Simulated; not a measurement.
# Er2Br2, PBE: a self-consistent calculation at fixed positions

Program: an electronic-structure code (development build), plane waves with its own PAW datasets. The cell is a known structure type with other elements put in, then strained and with its atoms displaced. It was generated, and needn't be a real material.

## Input

Lengths are in Å, energies in eV and positions fractional. Keys for the starting density, mixing and convergence are left out.

```yaml
crystal:
  lattice:
    - [3.608235, -0.019368, -0.009317]
    - [-1.820891, 3.183396, 0.006392]
    - [-1.834594, 1.072936, 9.620628]
  atoms:
    - { symbol: Er, position: [0.206822, 0.786393, 0.630158] }
    - { symbol: Er, position: [0.800012, 0.160171, 0.369956] }
    - { symbol: Br, position: [0.404033, 0.628621, 0.181603] }
    - { symbol: Br, position: [0.636257, 0.399846, 0.831887] }
kpoints:
  mp_grid: { grid: [6, 6, 2], shift: [0.5, 0.0, 0.5] }
magnetization:
  spin_polarized: false
scf:
  occupations: { method: fermi_dirac }
  lower_state_search: "off"
hamiltonian:
  pseudopotentials: { kind: paw }
  xc: pbe
basis:
  ecutwfc: 420
```

## Result

- Free energy: -29742.7664 eV per cell, -7435.6916 eV per atom (its zero depends on the PAW datasets)
- Energy extrapolated to zero smearing: -29742.2437 eV per cell
- Valence electrons: 58
- k-points at the start of the run: 36
- Spin: not polarised

Electrons near each atom are the smooth valence density's integral over a sphere (radii in Å: Er 1.40, Br 1.40). The spheres may overlap, only waves up to 11 Å⁻¹ are summed, and the values aren't ionic charges.

| Atom | Electrons |
|---|---|
| Er 1 | 20.08 |
| Er 2 | 20.15 |
| Br 3 | 6.20 |
| Br 4 | 6.15 |

Long-wave Fourier components of the smooth valence density, as its integral over the cell times exp(-iG·r), in electrons:

| h k l | d, Å | Re | Im |
|---|---|---|---|
| 0 0 1 | 9.615 | -22.7 | -0.23 |
| 0 0 2 | 4.808 | -8.00 | 0.54 |
| 0 0 3 | 3.205 | 16.9 | 0.79 |
| 0 1 0 | 3.154 | 6.65 | 2.35 |
| 1 -1 -1 | 3.134 | -3.35 | -0.38 |
| 1 0 0 | 3.103 | 3.99 | 0.40 |
| 0 1 1 | 3.100 | -25.9 | -4.85 |
| 1 -1 0 | 3.075 | -21.6 | 4.27 |
| 1 0 -1 | 3.054 | -24.8 | 0.42 |
| 0 1 -1 | 2.904 | 6.58 | 2.22 |
| 1 -1 -2 | 2.893 | 14.6 | -3.90 |
| 1 0 1 | 2.861 | 9.44 | 0.51 |
| 0 1 2 | 2.782 | 29.2 | 3.27 |
| 1 -1 1 | 2.760 | 31.4 | -5.49 |

This state isn't known to be the ground state.
